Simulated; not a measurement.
# Ir6Sn5B2, a composed functional: a self-consistent calculation at fixed positions

Program: an electronic-structure code (development build), plane waves with its own PAW datasets. The cell matches entry 1510730 of the Crystallography Open Database, at 1.017 times its volume per atom.

## Input

Lengths are in Å, energies in eV and positions fractional. Keys for the starting density, mixing and convergence are left out.

```yaml
crystal:
  lattice:
    - [6.627534, 0.0, 0.0]
    - [-3.313767, 5.739615, 0.0]
    - [0.0, 0.0, 5.624005]
  atoms:
    - { symbol: Ir, position: [0.2551, 0.0, 0.2545] }
    - { symbol: Ir, position: [0.7449, 0.7449, 0.7455] }
    - { symbol: Ir, position: [0.0, 0.2551, 0.2545] }
    - { symbol: Ir, position: [0.2551, 0.0, 0.7455] }
    - { symbol: Ir, position: [0.7449, 0.7449, 0.2545] }
    - { symbol: Ir, position: [0.0, 0.2551, 0.7455] }
    - { symbol: Sn, position: [0.3333, 0.6667, 0.5] }
    - { symbol: Sn, position: [0.6667, 0.3333, 0.5] }
    - { symbol: Sn, position: [0.0, 0.5968, 0.0] }
    - { symbol: Sn, position: [0.5968, 0.0, 0.0] }
    - { symbol: Sn, position: [0.4032, 0.4032, 0.0] }
    - { symbol: B, position: [0.0, 0.0, 0.0] }
    - { symbol: B, position: [0.0, 0.0, 0.5] }
kpoints:
  mp_grid: { grid: [3, 3, 3], shift: [0.0, 0.0, 0.0] }
magnetization:
  spin_polarized: false
scf:
  occupations: { method: fermi_dirac }
  lower_state_search: "off"
hamiltonian:
  pseudopotentials: { kind: paw }
  xc: { exchange: { pbe: 0.81, b88: 0.19 }, correlation: lyp }
basis:
  ecutwfc: 420
```

## Result

- Free energy: -102007.2990 eV per cell, -7846.7153 eV per atom (its zero depends on the PAW datasets)
- Energy extrapolated to zero smearing: -102007.2205 eV per cell
- Valence electrons: 178
- k-points at the start of the run: 8
- Spin: not polarised

Electrons near each atom are the smooth valence density's integral over a sphere (radii in Å: Ir 1.40, Sn 1.40, B 1.15). The spheres may overlap, only waves up to 11 Å⁻¹ are summed, and the values aren't ionic charges.

| Atom | Electrons |
|---|---|
| Ir 1 | 16.26 |
| Ir 2 | 16.26 |
| Ir 3 | 16.26 |
| Ir 4 | 16.26 |
| Ir 5 | 16.26 |
| Ir 6 | 16.26 |
| Sn 7 | 12.30 |
| Sn 8 | 12.30 |
| Sn 9 | 12.49 |
| Sn 10 | 12.49 |
| Sn 11 | 12.49 |
| B 12 | 3.27 |
| B 13 | 3.30 |

Long-wave Fourier components of the smooth valence density, as its integral over the cell times exp(-iG·r), in electrons:

| h k l | d, Å | Re | Im |
|---|---|---|---|
| 1 0 0 | 5.740 | 12.8 | 0.00 |
| 0 1 0 | 5.740 | 12.8 | 0.00 |
| 1 -1 0 | 5.740 | 12.8 | 0.00 |
| 0 0 1 | 5.624 | 9.10 | 0.00 |
| 0 1 1 | 4.017 | 2.96 | 0.00 |
| 0 1 -1 | 4.017 | 2.96 | 0.00 |
| 1 0 1 | 4.017 | 2.96 | 0.00 |
| 1 0 -1 | 4.017 | 2.96 | 0.00 |
| 1 -1 1 | 4.017 | 2.97 | 0.00 |
| 1 -1 -1 | 4.017 | 2.97 | 0.00 |
| 1 1 0 | 3.314 | -13.9 | -26.7 |
| 1 -2 0 | 3.314 | -13.9 | -26.7 |
| 2 -1 0 | 3.314 | -13.9 | 26.7 |
| 2 0 0 | 2.870 | -11.0 | 0.00 |

This state isn't known to be the ground state.
